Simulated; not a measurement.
# Au3Ga3Zn3, BLYP: a self-consistent calculation at fixed positions

Program: an electronic-structure code (development build), plane waves with its own PAW datasets. The cell is a known structure type with other elements put in, then strained and with its atoms displaced. It was generated, and needn't be a real material.

## Input

Lengths are in Å, energies in eV and positions fractional. Keys for the starting density, mixing and convergence are left out.

```yaml
crystal:
  lattice:
    - [7.565169, 0.011333, -0.011568]
    - [-3.77277, 6.531225, 0.009395]
    - [-0.005297, 0.001909, 3.473681]
  atoms:
    - { symbol: Au, position: [0.99252, 0.015313, 0.029305] }
    - { symbol: Au, position: [0.342655, 0.660107, 0.490265] }
    - { symbol: Au, position: [0.688521, 0.331317, 0.450044] }
    - { symbol: Ga, position: [0.303905, 0.023325, 0.490464] }
    - { symbol: Ga, position: [0.76627, 0.746857, 0.447259] }
    - { symbol: Ga, position: [0.978218, 0.291175, 0.540806] }
    - { symbol: Zn, position: [0.596746, 0.970291, 0.96] }
    - { symbol: Zn, position: [0.368078, 0.365722, 0.056308] }
    - { symbol: Zn, position: [0.003772, 0.610935, 0.998419] }
kpoints:
  mp_grid: { grid: [3, 3, 5], shift: [0.0, 0.5, 0.0] }
magnetization:
  spin_polarized: false
scf:
  occupations: { method: fermi_dirac, width: 0.031 }
  lower_state_search: "off"
hamiltonian:
  pseudopotentials: { kind: paw }
  xc: blyp
basis:
  ecutwfc: 420
```

## Result

- Free energy: -60892.5639 eV per cell, -6765.8404 eV per atom (its zero depends on the PAW datasets)
- Energy extrapolated to zero smearing: -60892.5563 eV per cell
- Valence electrons: 132
- k-points at the start of the run: 23
- Spin: not polarised

Electrons near each atom are the smooth valence density's integral over a sphere (radii in Å: Au 1.40, Ga 1.40, Zn 1.40). The spheres may overlap, only waves up to 11 Å⁻¹ are summed, and the values aren't ionic charges.

| Atom | Electrons |
|---|---|
| Au 1 | 17.94 |
| Au 2 | 17.80 |
| Au 3 | 17.89 |
| Ga 4 | 11.86 |
| Ga 5 | 12.00 |
| Ga 6 | 12.06 |
| Zn 7 | 11.08 |
| Zn 8 | 11.05 |
| Zn 9 | 11.05 |

Long-wave Fourier components of the smooth valence density, as its integral over the cell times exp(-iG·r), in electrons:

| h k l | d, Å | Re | Im |
|---|---|---|---|
| 1 0 0 | 6.556 | 4.75 | 2.48 |
| 1 -1 0 | 6.539 | -1.16 | 3.35 |
| 0 1 0 | 6.537 | 3.01 | -2.55 |
| 2 -1 0 | 3.783 | 16.7 | -1.62 |
| 1 1 0 | 3.781 | 8.89 | -1.41 |
| 1 -2 0 | 3.771 | 21.5 | -3.04 |
| 0 0 1 | 3.474 | -14.7 | -9.37 |
| 2 0 0 | 3.278 | 2.05 | 14.5 |
| 2 -2 0 | 3.270 | 5.30 | 0.45 |
| 0 2 0 | 3.268 | 0.47 | 1.83 |
| 1 0 -1 | 3.072 | 10.6 | -4.71 |
| 1 -1 -1 | 3.072 | 22.2 | 9.86 |
| 0 1 1 | 3.069 | 13.0 | 3.92 |
| 1 0 1 | 3.067 | 13.9 | -0.47 |

This state isn't known to be the ground state.
